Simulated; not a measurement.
# BaO, a composed functional: a self-consistent calculation at fixed positions

Program: an electronic-structure code (development build), plane waves with its own PAW datasets. The system is an isolated atom, molecule or cluster in a periodic box.

## Input

Lengths are in Å, energies in eV and positions fractional. Keys for the starting density, mixing and convergence are left out.

```yaml
crystal:
  lattice:
    - [11.463709, 0.0, 0.0]
    - [0.0, 11.652299, 0.0]
    - [0.0, 0.0, 11.467647]
  atoms:
    - { symbol: Ba, position: [0.646449, 0.054591, 0.832848] }
    - { symbol: O, position: [0.631863, 0.932817, 0.015844] }
kpoints:
  mp_grid: { grid: [1, 1, 1], shift: [0.0, 0.0, 0.0] }
magnetization:
  spin_polarized: false
scf:
  occupations: { method: fermi_dirac }
  lower_state_search: "off"
hamiltonian:
  pseudopotentials: { kind: paw }
  xc: { exchange: pbe, correlation: pbe }
basis:
  ecutwfc: 420
```

## Result

- Free energy: -6514.1191 eV per cell, -3257.0596 eV per atom (its zero depends on the PAW datasets)
- Energy extrapolated to zero smearing: -6514.0816 eV per cell
- Valence electrons: 16
- k-points at the start of the run: 1
- Spin: not polarised

Electrons near each atom are the smooth valence density's integral over a sphere (radii in Å: Ba 1.40, O 0.95). The spheres may overlap, only waves up to 11 Å⁻¹ are summed, and the values aren't ionic charges.

| Atom | Electrons |
|---|---|
| Ba 1 | 7.37 |
| O 2 | 5.35 |

Long-wave Fourier components of the smooth valence density, as its integral over the cell times exp(-iG·r), in electrons:

| h k l | d, Å | Re | Im |
|---|---|---|---|
| 0 1 0 | 11.652 | 14.1 | -0.15 |
| 0 0 1 | 11.468 | 10.8 | 6.65 |
| 1 0 0 | 11.464 | -9.64 | 11.7 |
| 0 1 1 | 8.173 | 12.2 | 7.23 |
| 0 1 -1 | 8.173 | 6.96 | -4.40 |
| 1 1 0 | 8.172 | -8.28 | 10.1 |
| 1 -1 0 | 8.172 | -8.71 | 10.4 |
| 1 0 1 | 8.107 | -11.7 | 4.09 |
| 1 0 -1 | 8.107 | -1.71 | 11.5 |
| 1 1 1 | 6.655 | -12.8 | 4.58 |
| 1 1 -1 | 6.655 | -1.03 | 7.23 |
| 1 -1 1 | 6.655 | -7.86 | 2.74 |
| 1 -1 -1 | 6.655 | -2.09 | 13.1 |
| 0 2 0 | 5.826 | 9.39 | 0.07 |

This state isn't known to be the ground state.
